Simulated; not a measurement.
# Zn4P6Ca4Cu2, PBE: a self-consistent calculation at fixed positions

Program: an electronic-structure code (development build), plane waves with its own PAW datasets. The cell is strained, with displaced atoms. It was generated, and needn't be a real material.

## Input

Lengths are in Å, energies in eV and positions fractional. Keys for the starting density, mixing and convergence are left out.

```yaml
crystal:
  lattice:
    - [2.075885, 3.601038, 0.117474]
    - [-2.133626, 3.634375, 0.130619]
    - [-0.069707, 0.759563, 21.249161]
  atoms:
    - { symbol: Zn, position: [0.357838, 0.349777, 0.529231] }
    - { symbol: Zn, position: [0.702325, 0.618865, 0.046471] }
    - { symbol: Zn, position: [0.325334, 0.340819, 0.95872] }
    - { symbol: Zn, position: [0.692476, 0.661848, 0.455112] }
    - { symbol: P, position: [0.354876, 0.333683, 0.755779] }
    - { symbol: P, position: [0.659805, 0.665355, 0.254794] }
    - { symbol: Ca, position: [0.992506, 0.951605, 0.661525] }
    - { symbol: Ca, position: [0.980123, 0.985764, 0.153248] }
    - { symbol: Ca, position: [0.013182, 0.015142, 0.836982] }
    - { symbol: Ca, position: [0.980845, 0.015269, 0.347205] }
    - { symbol: P, position: [0.359326, 0.326043, 0.082575] }
    - { symbol: P, position: [0.659854, 0.686823, 0.575326] }
    - { symbol: P, position: [0.347991, 0.345502, 0.415401] }
    - { symbol: P, position: [0.668564, 0.676454, 0.923656] }
    - { symbol: Cu, position: [0.284559, 0.366014, 0.247767] }
    - { symbol: Cu, position: [0.659569, 0.707936, 0.745092] }
kpoints:
  mp_grid: { grid: [5, 5, 1], shift: [0.0, 0.5, 0.5] }
magnetization:
  spin_polarized: false
scf:
  occupations: { method: fermi_dirac }
  lower_state_search: "off"
hamiltonian:
  pseudopotentials: { kind: paw }
  xc: pbe
basis:
  ecutwfc: 420
```

## Result

- Free energy: -38338.8948 eV per cell, -2396.1809 eV per atom (its zero depends on the PAW datasets)
- Energy extrapolated to zero smearing: -38338.8808 eV per cell
- Valence electrons: 156
- k-points at the start of the run: 13
- Spin: not polarised

Electrons near each atom are the smooth valence density's integral over a sphere (radii in Å: Zn 1.40, P 1.39, Ca 1.40, Cu 1.40). The spheres may overlap, only waves up to 11 Å⁻¹ are summed, and the values aren't ionic charges.

| Atom | Electrons |
|---|---|
| Zn 1 | 11.22 |
| Zn 2 | 11.25 |
| Zn 3 | 11.19 |
| Zn 4 | 11.24 |
| P 5 | 4.61 |
| P 6 | 4.54 |
| Ca 7 | 8.48 |
| Ca 8 | 8.49 |
| Ca 9 | 8.45 |
| Ca 10 | 8.51 |
| P 11 | 4.58 |
| P 12 | 4.48 |
| P 13 | 4.63 |
| P 14 | 4.52 |
| Cu 15 | 18.61 |
| Cu 16 | 18.64 |

Long-wave Fourier components of the smooth valence density, as its integral over the cell times exp(-iG·r), in electrons:

| h k l | d, Å | Re | Im |
|---|---|---|---|
| 0 0 1 | 21.210 | -0.60 | -1.33 |
| 0 0 2 | 10.605 | -11.0 | 0.37 |
| 0 0 3 | 7.070 | -0.93 | -6.09 |
| 0 0 4 | 5.303 | 35.9 | 3.65 |
| 0 0 5 | 4.242 | -4.61 | -0.07 |
| 0 1 0 | 3.661 | -18.6 | 3.89 |
| 0 1 1 | 3.633 | -21.7 | 4.57 |
| 1 0 0 | 3.612 | -10.8 | 1.74 |
| 1 1 0 | 3.611 | -18.2 | 5.67 |
| 1 1 1 | 3.601 | 15.8 | -2.77 |
| 0 1 -1 | 3.584 | 19.3 | -11.2 |
| 1 0 1 | 3.579 | -16.2 | -6.63 |
| 1 0 -1 | 3.543 | 20.7 | 3.13 |
| 0 0 6 | 3.535 | -20.1 | -2.18 |

This state isn't known to be the ground state.
